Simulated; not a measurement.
# In4Tl4S8, PBE: a self-consistent calculation at fixed positions

Program: an electronic-structure code (development build), plane waves with its own PAW datasets. The cell is disordered. It was generated, and needn't be a real material.

## Input

Lengths are in Å, energies in eV and positions fractional. Keys for the starting density, mixing and convergence are left out.

```yaml
crystal:
  lattice:
    - [7.387939, -0.351569, -0.195467]
    - [-1.249567, 7.551806, 0.371777]
    - [0.693851, -0.138792, 6.821528]
  atoms:
    - { symbol: In, position: [0.168269, 0.327755, 0.25387] }
    - { symbol: In, position: [0.054386, 0.425279, 0.844982] }
    - { symbol: In, position: [0.714044, 0.854097, 0.154393] }
    - { symbol: In, position: [0.468097, 0.544491, 0.944423] }
    - { symbol: Tl, position: [0.791546, 0.295186, 0.513203] }
    - { symbol: Tl, position: [0.019296, 0.93308, 0.454593] }
    - { symbol: Tl, position: [0.361689, 0.25564, 0.629421] }
    - { symbol: Tl, position: [0.248573, 0.830111, 0.80724] }
    - { symbol: S, position: [0.329175, 0.024919, 0.16059] }
    - { symbol: S, position: [0.512427, 0.963715, 0.480694] }
    - { symbol: S, position: [0.269513, 0.697881, 0.352977] }
    - { symbol: S, position: [0.617327, 0.047441, 0.829229] }
    - { symbol: S, position: [0.970337, 0.043797, 0.852581] }
    - { symbol: S, position: [0.653842, 0.625615, 0.508343] }
    - { symbol: S, position: [0.73464, 0.268691, 0.101921] }
    - { symbol: S, position: [0.849916, 0.700038, 0.810264] }
kpoints:
  mp_grid: { grid: [3, 3, 3], shift: [0.0, 0.5, 0.0] }
magnetization:
  spin_polarized: false
scf:
  occupations: { method: fermi_dirac }
  lower_state_search: "off"
hamiltonian:
  pseudopotentials: { kind: paw }
  xc: pbe
basis:
  ecutwfc: 420
```

## Result

- Free energy: -75380.3252 eV per cell, -4711.2703 eV per atom (its zero depends on the PAW datasets)
- Energy extrapolated to zero smearing: -75380.1661 eV per cell
- Valence electrons: 152
- k-points at the start of the run: 14
- Spin: not polarised

Electrons near each atom are the smooth valence density's integral over a sphere (radii in Å: In 1.40, Tl 1.40, S 1.32). The spheres may overlap, only waves up to 11 Å⁻¹ are summed, and the values aren't ionic charges.

| Atom | Electrons |
|---|---|
| In 1 | 11.33 |
| In 2 | 11.36 |
| In 3 | 11.31 |
| In 4 | 11.33 |
| Tl 5 | 11.25 |
| Tl 6 | 11.25 |
| Tl 7 | 11.26 |
| Tl 8 | 11.29 |
| S 9 | 5.08 |
| S 10 | 5.13 |
| S 11 | 5.06 |
| S 12 | 5.11 |
| S 13 | 5.16 |
| S 14 | 5.05 |
| S 15 | 5.08 |
| S 16 | 5.15 |

Long-wave Fourier components of the smooth valence density, as the integral over the cell of the density times exp(-iG·r), in electrons:

| h k l | d, Å | Re | Im |
|---|---|---|---|
| 0 1 0 | 7.488 | 5.17 | -4.99 |
| 1 0 0 | 7.209 | 2.22 | -6.65 |
| 0 0 1 | 6.836 | -1.50 | 10.4 |
| 1 -1 0 | 5.852 | 4.78 | 10.3 |
| 1 0 1 | 5.171 | 0.43 | -1.21 |
| 0 1 1 | 5.122 | -9.39 | 3.11 |
| 0 1 -1 | 4.978 | -8.84 | 17.0 |
| 1 0 -1 | 4.773 | -11.0 | -1.53 |
| 1 1 0 | 4.717 | -1.14 | -1.33 |
| 1 -1 1 | 4.542 | 13.0 | 6.73 |
| 1 -1 -1 | 4.354 | -11.1 | 24.8 |
| 1 1 1 | 4.016 | -6.03 | 8.81 |
| 1 1 -1 | 3.761 | -4.83 | -6.41 |
| 0 2 0 | 3.744 | -5.60 | 26.5 |

This state isn't known to be the ground state.
